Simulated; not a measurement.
# O2, a composed functional: a self-consistent calculation at fixed positions

Program: an electronic-structure code (development build), plane waves with its own PAW datasets. The system is an isolated atom, molecule or cluster in a periodic box.

## Input

Lengths are in Å, energies in eV and positions fractional. Keys for the starting density, mixing and convergence are left out.

```yaml
crystal:
  lattice:
    - [10.730181, 0.0, 0.0]
    - [0.0, 11.456993, 0.0]
    - [0.0, 0.0, 10.074727]
  atoms:
    - { symbol: O, position: [0.118828, 0.949149, 0.952474] }
    - { symbol: O, position: [0.988721, 0.919947, 0.989331] }
kpoints:
  mp_grid: { grid: [1, 1, 1], shift: [0.0, 0.0, 0.0] }
magnetization:
  spin_polarized: false
scf:
  occupations: { method: gaussian, width: 0.2984 }
  lower_state_search: "off"
hamiltonian:
  pseudopotentials: { kind: paw }
  xc: { exchange: r2scan, correlation: pbe }
basis:
  ecutwfc: 500
```

## Result

- Free energy: -1128.7234 eV per cell, -564.3617 eV per atom (its zero depends on the PAW datasets)
- Energy extrapolated to zero smearing: -1128.5551 eV per cell
- Valence electrons: 12
- k-points at the start of the run: 1
- Spin: not polarised

Electrons near each atom are the smooth valence density's integral over a sphere (radii in Å: O 0.95). The spheres may overlap, only waves up to 11 Å⁻¹ are summed, and the values aren't ionic charges.

| Atom | Electrons |
|---|---|
| O 1 | 5.31 |
| O 2 | 5.31 |

Long-wave Fourier components of the smooth valence density, as its integral over the cell times exp(-iG·r), in electrons:

| h k l | d, Å | Re | Im |
|---|---|---|---|
| 0 1 0 | 11.457 | 10.7 | 4.65 |
| 1 0 0 | 10.730 | 10.1 | -3.55 |
| 0 0 1 | 10.075 | 11.3 | 2.09 |
| 1 1 0 | 7.832 | 9.94 | 0.73 |
| 1 -1 0 | 7.832 | 7.90 | -7.34 |
| 0 1 1 | 7.566 | 9.36 | 6.32 |
| 0 1 -1 | 7.566 | 10.8 | 2.50 |
| 1 0 1 | 7.345 | 10.6 | -1.66 |
| 1 0 -1 | 7.345 | 8.47 | -4.86 |
| 1 1 1 | 6.183 | 9.85 | 2.58 |
| 1 1 -1 | 6.183 | 8.92 | -0.98 |
| 1 -1 1 | 6.183 | 9.07 | -5.77 |
| 1 -1 -1 | 6.183 | 5.94 | -8.00 |
| 0 2 0 | 5.729 | 7.23 | 7.79 |

This state isn't known to be the ground state.
